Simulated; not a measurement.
# Re8, a composed functional: a self-consistent calculation at fixed positions

Program: an electronic-structure code (development build), plane waves with its own PAW datasets. The cell is strained, with displaced atoms. It was generated, and needn't be a real material.

## Input

Lengths are in Å, energies in eV and positions fractional. Keys for the starting density, mixing and convergence are left out.

```yaml
crystal:
  lattice:
    - [4.101642, 2.331224, -0.048529]
    - [-2.817697, 4.806674, 0.06853]
    - [-0.066849, 0.025297, 4.484609]
  atoms:
    - { symbol: Re, position: [0.145064, 0.23003, 0.238487] }
    - { symbol: Re, position: [0.192114, 0.776942, 0.247757] }
    - { symbol: Re, position: [0.637948, 0.008617, 0.233441] }
    - { symbol: Re, position: [0.659534, 0.497711, 0.229857] }
    - { symbol: Re, position: [0.327456, 0.499649, 0.786248] }
    - { symbol: Re, position: [0.332962, 0.995535, 0.7674] }
    - { symbol: Re, position: [0.823859, 0.2823, 0.757705] }
    - { symbol: Re, position: [0.821927, 0.722718, 0.806718] }
kpoints:
  mp_grid: { grid: [4, 3, 4], shift: [0.0, 0.0, 0.0] }
magnetization:
  spin_polarized: false
scf:
  occupations: { method: tetrahedron }
  lower_state_search: "off"
hamiltonian:
  pseudopotentials: { kind: paw }
  xc: { exchange: { b88: 0.71, rpw86: 0.29 }, correlation: lyp }
basis:
  ecutwfc: 420
```

## Result

- Free energy: -87222.2296 eV per cell, -10902.7787 eV per atom (its zero depends on the PAW datasets)
- Valence electrons: 120
- k-points at the start of the run: 26
- Spin: not polarised

Electrons near each atom are the smooth valence density's integral over a sphere (radii in Å: Re 1.40). The spheres may overlap, only waves up to 11 Å⁻¹ are summed, and the values aren't ionic charges.

| Atom | Electrons |
|---|---|
| Re 1 | 14.10 |
| Re 2 | 14.17 |
| Re 3 | 14.16 |
| Re 4 | 14.22 |
| Re 5 | 14.13 |
| Re 6 | 14.10 |
| Re 7 | 14.15 |
| Re 8 | 14.20 |

Long-wave Fourier components of the smooth valence density, as its integral over the cell times exp(-iG·r), in electrons:

| h k l | d, Å | Re | Im |
|---|---|---|---|
| 0 1 0 | 5.570 | -0.99 | -0.54 |
| 1 0 0 | 4.717 | -3.50 | -0.91 |
| 0 0 1 | 4.483 | 12.0 | -0.90 |
| 1 -1 0 | 3.623 | -3.63 | -4.16 |
| 1 1 0 | 3.577 | 0.35 | -8.72 |
| 0 1 1 | 3.535 | -2.33 | -3.93 |
| 0 1 -1 | 3.451 | -1.48 | 8.30 |
| 1 0 -1 | 3.283 | 0.63 | 0.56 |
| 1 0 1 | 3.217 | -1.93 | 2.65 |
| 1 -1 -1 | 2.862 | 1.39 | 0.12 |
| 1 1 1 | 2.796 | -3.43 | -1.97 |
| 1 1 -1 | 2.795 | -0.76 | 3.46 |
| 0 2 0 | 2.785 | 1.70 | 0.97 |
| 1 -1 1 | 2.776 | 3.69 | -1.50 |

This state isn't known to be the ground state.
